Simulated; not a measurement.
# Rh2Cd4Ga2S8, PBE: a self-consistent calculation at fixed positions

Program: an electronic-structure code (development build), plane waves with its own PAW datasets. The cell is a known structure type with other elements put in, then strained and with its atoms displaced. It was generated, and needn't be a real material.

## Input

Lengths are in Å, energies in eV and positions fractional. Keys for the starting density, mixing and convergence are left out.

```yaml
crystal:
  lattice:
    - [8.107562, -0.289797, -0.033599]
    - [-0.247069, 6.893632, 0.096215]
    - [-0.02725, 0.091529, 6.443406]
  atoms:
    - { symbol: Rh, position: [0.979539, 0.312081, 0.497615] }
    - { symbol: Rh, position: [0.484381, 0.670339, 0.007388] }
    - { symbol: Cd, position: [0.265132, 0.84229, 0.514629] }
    - { symbol: Cd, position: [0.250739, 0.209063, 0.043946] }
    - { symbol: Cd, position: [0.738703, 0.827463, 0.497011] }
    - { symbol: Cd, position: [0.784453, 0.175215, 0.00895] }
    - { symbol: Ga, position: [0.487142, 0.310885, 0.503379] }
    - { symbol: Ga, position: [0.00329, 0.683349, 0.02068] }
    - { symbol: S, position: [0.255701, 0.14435, 0.413289] }
    - { symbol: S, position: [0.243656, 0.81708, 0.877423] }
    - { symbol: S, position: [0.741353, 0.190612, 0.404775] }
    - { symbol: S, position: [0.754696, 0.843706, 0.891504] }
    - { symbol: S, position: [0.00832, 0.686128, 0.345097] }
    - { symbol: S, position: [0.500276, 0.319473, 0.879878] }
    - { symbol: S, position: [0.504579, 0.640971, 0.389035] }
    - { symbol: S, position: [0.00293, 0.367968, 0.888542] }
kpoints:
  mp_grid: { grid: [3, 3, 3], shift: [0.5, 0.0, 0.5] }
magnetization:
  spin_polarized: false
scf:
  occupations: { method: fermi_dirac }
  lower_state_search: "off"
hamiltonian:
  pseudopotentials: { kind: paw }
  xc: pbe
basis:
  ecutwfc: 420
```

## Result

- Free energy: -60609.2280 eV per cell, -3788.0767 eV per atom (its zero depends on the PAW datasets)
- Energy extrapolated to zero smearing: -60608.9623 eV per cell
- Valence electrons: 188
- k-points at the start of the run: 14
- Spin: not polarised

Electrons near each atom are the smooth valence density's integral over a sphere (radii in Å: Rh 1.40, Cd 1.40, Ga 1.40, S 1.32). The spheres may overlap, only waves up to 11 Å⁻¹ are summed, and the values aren't ionic charges.

| Atom | Electrons |
|---|---|
| Rh 1 | 16.18 |
| Rh 2 | 16.03 |
| Cd 3 | 19.07 |
| Cd 4 | 18.82 |
| Cd 5 | 18.81 |
| Cd 6 | 18.92 |
| Ga 7 | 12.19 |
| Ga 8 | 12.36 |
| S 9 | 5.65 |
| S 10 | 5.46 |
| S 11 | 5.58 |
| S 12 | 5.36 |
| S 13 | 5.47 |
| S 14 | 5.36 |
| S 15 | 5.44 |
| S 16 | 5.47 |

Long-wave Fourier components of the smooth valence density, as its integral over the cell times exp(-iG·r), in electrons:

| h k l | d, Å | Re | Im |
|---|---|---|---|
| 1 0 0 | 8.092 | 0.69 | -1.33 |
| 0 1 0 | 6.878 | 7.99 | -3.01 |
| 0 0 1 | 6.441 | -0.81 | -6.24 |
| 1 -1 0 | 5.436 | 0.19 | 10.8 |
| 1 1 0 | 5.066 | 2.09 | -6.91 |
| 1 0 -1 | 5.057 | 3.13 | 0.02 |
| 1 0 1 | 5.023 | 0.25 | -4.24 |
| 0 1 1 | 4.768 | -11.2 | -11.7 |
| 0 1 -1 | 4.638 | -4.70 | -12.7 |
| 1 -1 -1 | 4.210 | 5.69 | 11.7 |
| 1 -1 1 | 4.101 | 3.20 | 1.56 |
| 2 0 0 | 4.046 | -15.2 | 13.6 |
| 1 1 1 | 4.013 | 4.61 | 11.3 |
| 1 1 -1 | 3.951 | 4.04 | 2.82 |

This state isn't known to be the ground state.
